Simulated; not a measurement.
# N3Bi3Ca9, PBE: a self-consistent calculation at fixed positions

Program: an electronic-structure code (development build), plane waves with its own PAW datasets. The cell is a slab in vacuum. It was generated, and needn't be a real material.

## Input

Lengths are in Å, energies in eV and positions fractional. Keys for the starting density, mixing and convergence are left out.

```yaml
crystal:
  lattice:
    - [4.96661, 0.0, 0.0]
    - [-0.113682, -4.834482, 0.0]
    - [0.0, 0.0, 22.8097]
  atoms:
    - { symbol: "N", position: [0.524807, 0.493124, 0.048945] }
    - { symbol: "N", position: [0.506508, 0.565107, 0.278348] }
    - { symbol: "N", position: [0.476936, 0.634573, 0.491663] }
    - { symbol: Bi, position: [0.983714, 0.114252, 0.161828] }
    - { symbol: Bi, position: [0.015744, 0.066303, 0.380419] }
    - { symbol: Bi, position: [0.107094, 0.115679, 0.594288] }
    - { symbol: Ca, position: [0.453717, 0.986731, 0.05686] }
    - { symbol: Ca, position: [0.482874, 0.018247, 0.281598] }
    - { symbol: Ca, position: [0.503017, 0.150946, 0.501055] }
    - { symbol: Ca, position: [0.030522, 0.531739, 0.054364] }
    - { symbol: Ca, position: [0.041603, 0.580448, 0.27956] }
    - { symbol: Ca, position: [0.018916, 0.594897, 0.494263] }
    - { symbol: Ca, position: [0.543084, 0.52359, 0.164518] }
    - { symbol: Ca, position: [0.480784, 0.567368, 0.390411] }
    - { symbol: Ca, position: [0.558525, 0.592593, 0.609475] }
kpoints:
  mp_grid: { grid: [4, 4, 1], shift: [0.0, 0.5, 0.0] }
magnetization:
  spin_polarized: false
scf:
  occupations: { method: cold, width: 0.0569 }
  lower_state_search: "off"
hamiltonian:
  pseudopotentials: { kind: paw }
  xc: pbe
basis:
  ecutwfc: 420
```

## Result

- Free energy: -54703.8571 eV per cell, -3646.9238 eV per atom (its zero depends on the PAW datasets)
- Energy extrapolated to zero smearing: -54703.8567 eV per cell
- Valence electrons: 150
- k-points at the start of the run: 8
- Spin: not polarised

Electrons near each atom are the smooth valence density's integral over a sphere (radii in Å: N 1.02, Bi 1.40, Ca 1.40). The spheres may overlap, only waves up to 11 Å⁻¹ are summed, and the values aren't ionic charges.

| Atom | Electrons |
|---|---|
| N 1 | 4.62 |
| N 2 | 4.72 |
| N 3 | 4.72 |
| Bi 4 | 12.99 |
| Bi 5 | 13.00 |
| Bi 6 | 12.99 |
| Ca 7 | 8.51 |
| Ca 8 | 8.62 |
| Ca 9 | 8.62 |
| Ca 10 | 8.50 |
| Ca 11 | 8.55 |
| Ca 12 | 8.57 |
| Ca 13 | 8.48 |
| Ca 14 | 8.56 |
| Ca 15 | 8.36 |

Long-wave Fourier components of the smooth valence density, as its integral over the cell times exp(-iG·r), in electrons:

| h k l | d, Å | Re | Im |
|---|---|---|---|
| 0 0 1 | 22.810 | -31.7 | -56.0 |
| 0 0 2 | 11.405 | 19.3 | -25.2 |
| 0 0 3 | 7.603 | -1.26 | -0.57 |
| 0 0 4 | 5.702 | -7.74 | -23.5 |
| 1 0 0 | 4.965 | -3.62 | -10.5 |
| 1 0 1 | 4.852 | -1.05 | 6.71 |
| 1 0 -1 | 4.852 | -1.25 | 6.17 |
| 0 1 0 | 4.835 | -5.61 | -3.60 |
| 0 1 1 | 4.729 | -2.35 | 2.33 |
| 0 1 -1 | 4.729 | -3.70 | -1.97 |
| 0 0 5 | 4.562 | 4.22 | -7.01 |
| 1 0 2 | 4.553 | -4.05 | -5.31 |
| 1 0 -2 | 4.553 | -4.03 | -4.51 |
| 0 1 2 | 4.451 | -12.7 | 0.99 |

This state isn't known to be the ground state.
